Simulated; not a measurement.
# Sc2P2O8, PBE: a self-consistent calculation at fixed positions

Program: an electronic-structure code (development build), plane waves with its own PAW datasets. The cell matches entry 9001949 of the Crystallography Open Database, at 0.993 times its volume per atom.

## Input

Lengths are in Å, energies in eV and positions fractional. Keys for the starting density, mixing and convergence are left out.

```yaml
crystal:
  lattice:
    - [-3.286616, 3.286616, 2.896053]
    - [3.286616, -3.286616, 2.896053]
    - [3.286616, 3.286616, -2.896053]
  atoms:
    - { symbol: Sc, position: [0.875, 0.125, 0.75] }
    - { symbol: Sc, position: [0.125, 0.875, 0.25] }
    - { symbol: P, position: [0.625, 0.375, 0.25] }
    - { symbol: P, position: [0.375, 0.625, 0.75] }
    - { symbol: O, position: [0.2767, 0.2067, 0.07] }
    - { symbol: O, position: [0.2067, 0.6367, 0.93] }
    - { symbol: O, position: [0.6367, 0.2067, 0.43] }
    - { symbol: O, position: [0.2067, 0.2767, 0.57] }
    - { symbol: O, position: [0.7233, 0.7933, 0.93] }
    - { symbol: O, position: [0.7933, 0.7233, 0.43] }
    - { symbol: O, position: [0.3633, 0.7933, 0.57] }
    - { symbol: O, position: [0.7933, 0.3633, 0.07] }
kpoints:
  mp_grid: { grid: [4, 4, 4], shift: [0.5, 0.5, 0.5] }
magnetization:
  spin_polarized: false
scf:
  occupations: { method: fermi_dirac }
  lower_state_search: "off"
hamiltonian:
  pseudopotentials: { kind: paw }
  xc: pbe
basis:
  ecutwfc: 420
```

## Result

- Free energy: -10337.1136 eV per cell, -861.4261 eV per atom (its zero depends on the PAW datasets)
- Energy extrapolated to zero smearing: -10337.1136 eV per cell
- Valence electrons: 80
- k-points at the start of the run: 11
- Spin: not polarised

Electrons near each atom are the smooth valence density's integral over a sphere (radii in Å: Sc 1.40, P 1.39, O 0.95). The spheres may overlap, only waves up to 11 Å⁻¹ are summed, and the values aren't ionic charges.

| Atom | Electrons |
|---|---|
| Sc 1 | 9.78 |
| Sc 2 | 9.78 |
| P 3 | 9.95 |
| P 4 | 9.95 |
| O 5 | 5.95 |
| O 6 | 5.95 |
| O 7 | 5.95 |
| O 8 | 5.95 |
| O 9 | 5.95 |
| O 10 | 5.95 |
| O 11 | 5.95 |
| O 12 | 5.95 |

Long-wave Fourier components of the smooth valence density, as its integral over the cell times exp(-iG·r), in electrons:

| h k l | d, Å | Re | Im |
|---|---|---|---|
| 0 1 0 | 4.346 | 4.38 | 0.00 |
| 0 1 -1 | 4.346 | -4.38 | 0.00 |
| 1 0 0 | 4.346 | 4.38 | 0.00 |
| 1 0 -1 | 4.346 | 4.38 | 0.00 |
| 1 -1 -1 | 3.287 | 23.9 | 0.00 |
| 1 -1 1 | 3.287 | -23.9 | 0.00 |
| 1 -2 0 | 2.621 | 3.22 | 0.00 |
| 0 1 1 | 2.621 | -3.22 | 0.00 |
| 0 1 -2 | 2.621 | 3.22 | 0.00 |
| 1 0 1 | 2.621 | 3.22 | 0.00 |
| 1 0 -2 | 2.621 | 3.22 | 0.00 |
| 1 -2 1 | 2.621 | 3.22 | 0.00 |
| 2 -1 0 | 2.621 | 3.22 | 0.00 |
| 2 -1 -1 | 2.621 | -3.22 | 0.00 |

This state isn't known to be the ground state.
